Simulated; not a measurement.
# HoB2Co3, r2SCAN: a self-consistent calculation at fixed positions

Program: an electronic-structure code (development build), plane waves with its own PAW datasets. The cell is a known structure type with other elements put in, at an estimated volume. It was generated, and needn't be a real material.

## Input

Lengths are in Å, energies in eV and positions fractional. Keys for the starting density, mixing and convergence are left out.

```yaml
crystal:
  lattice:
    - [2.498376, 4.327311, 0.0]
    - [-2.498376, 4.327311, 0.0]
    - [0.0, 0.0, 3.018414]
  atoms:
    - { symbol: Ho, position: [0.0, 0.0, 0.0] }
    - { symbol: B, position: [0.3333, 0.3334, 0.0] }
    - { symbol: B, position: [0.6666, 0.6667, 0.0] }
    - { symbol: Co, position: [0.5, 0.5, 0.5] }
    - { symbol: Co, position: [0.5, 0.0, 0.5] }
    - { symbol: Co, position: [0.0, 0.5, 0.5] }
kpoints:
  mp_grid: { grid: [4, 4, 6], shift: [0.0, 0.0, 0.0] }
magnetization:
  spin_polarized: false
scf:
  occupations: { method: tetrahedron }
hamiltonian:
  pseudopotentials: { kind: paw }
  xc: r2scan
basis:
  ecutwfc: 500
```

## Result

- Free energy: -27037.5282 eV per cell, -4506.2547 eV per atom (its zero depends on the PAW datasets)
- Valence electrons: 78
- k-points at the start of the run: 52 (the crystal's symmetry wasn't imposed)
- Spin: not polarised

Electrons near each atom are the smooth valence density's integral over a sphere (radii in Å: Ho 1.40, B 1.15, Co 1.39). The spheres may overlap, only waves up to 11 Å⁻¹ are summed, and the values aren't ionic charges.

| Atom | Electrons |
|---|---|
| Ho 1 | 18.96 |
| B 2 | 3.02 |
| B 3 | 3.02 |
| Co 4 | 17.40 |
| Co 5 | 17.40 |
| Co 6 | 17.40 |

Long-wave Fourier components of the smooth valence density, as its integral over the cell times exp(-iG·r), in electrons:

| h k l | d, Å | Re | Im |
|---|---|---|---|
| 0 1 0 | 4.327 | -0.10 | 0.00 |
| 1 0 0 | 4.327 | -0.10 | 0.00 |
| 1 1 0 | 4.327 | -0.10 | 0.00 |
| 0 0 1 | 3.018 | -21.7 | 0.00 |
| 1 -1 0 | 2.498 | 2.18 | 0.00 |
| 1 2 0 | 2.498 | 2.18 | 0.00 |
| 2 1 0 | 2.498 | 2.18 | 0.00 |
| 0 1 1 | 2.476 | 22.0 | 0.00 |
| 0 1 -1 | 2.476 | 22.0 | 0.00 |
| 1 0 1 | 2.476 | 22.0 | 0.00 |
| 1 0 -1 | 2.476 | 22.0 | 0.00 |
| 1 1 1 | 2.476 | 22.0 | 0.00 |
| 1 1 -1 | 2.476 | 22.0 | 0.00 |
| 0 2 0 | 2.164 | 40.1 | 0.00 |

This state isn't known to be the ground state.
